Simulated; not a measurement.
# C2H3, r2SCAN: a self-consistent calculation at fixed positions

Program: an electronic-structure code (development build), plane waves with its own PAW datasets. The system is an isolated atom, molecule or cluster in a periodic box.

## Input

Lengths are in Å, energies in eV and positions fractional. Keys for the starting density, mixing and convergence are left out.

```yaml
crystal:
  lattice:
    - [9.664727, 0.0, 0.0]
    - [0.0, 11.193984, 0.0]
    - [0.0, 0.0, 11.285741]
  atoms:
    - { symbol: C, position: [0.49948144, 0.452862713, 0.519469689] }
    - { symbol: C, position: [0.499116591, 0.573554676, 0.489434132], spin: 1.0 }
    - { symbol: H, position: [0.461706351, 0.400858036, 0.459614105] }
    - { symbol: H, position: [0.545136931, 0.420262977, 0.594847667] }
    - { symbol: H, position: [0.454863069, 0.599141964, 0.405152333] }
kpoints:
  mp_grid: { grid: [1, 1, 1], shift: [0.0, 0.0, 0.0] }
magnetization:
  spin_polarized: true
scf:
  occupations: { method: fermi_dirac, width: 0.0129 }
hamiltonian:
  pseudopotentials: { kind: paw }
  xc: r2scan
basis:
  ecutwfc: 500
```

## Result

- Free energy: -547.7477 eV per cell, -109.5495 eV per atom (its zero depends on the PAW datasets)
- Energy extrapolated to zero smearing: -547.7477 eV per cell
- Valence electrons: 11
- k-points at the start of the run: 1
- Spin: collinear
- Total spin moment of the cell: about 1.0 μB

Electrons near each atom are the smooth valence density's integral over a sphere (radii in Å: C 1.06, H 0.66). The spheres may overlap, only waves up to 11 Å⁻¹ are summed, and the values aren't ionic charges. The spin moments are the program's own, from other spheres that don't overlap.

| Atom | Electrons | Spin moment, μB |
|---|---|---|
| C 1 | 4.66 | -0.02 |
| C 2 | 4.02 | 0.21 |
| H 3 | 1.04 | 0.02 |
| H 4 | 0.95 | 0.01 |
| H 5 | 0.87 | 0.02 |

Long-wave Fourier components of the smooth valence density, as its integral over the cell times exp(-iG·r), in electrons:

| h k l | d, Å | Re | Im |
|---|---|---|---|
| 0 0 1 | 11.286 | -10.2 | 0.02 |
| 0 1 0 | 11.194 | -9.55 | 0.18 |
| 1 0 0 | 9.665 | -10.3 | -0.24 |
| 0 1 1 | 7.948 | 9.51 | -0.25 |
| 0 1 -1 | 7.948 | 8.27 | -0.08 |
| 1 0 1 | 7.341 | 9.32 | 0.21 |
| 1 0 -1 | 7.341 | 9.85 | 0.24 |
| 1 1 0 | 7.315 | 9.09 | 0.01 |
| 1 -1 0 | 7.315 | 8.81 | 0.34 |
| 1 1 1 | 6.139 | -8.81 | 0.07 |
| 1 1 -1 | 6.139 | -8.08 | -0.12 |
| 1 -1 1 | 6.139 | -7.44 | -0.25 |
| 1 -1 -1 | 6.139 | -9.04 | -0.39 |
| 0 0 2 | 5.643 | 8.21 | -0.01 |

This state isn't known to be the ground state.
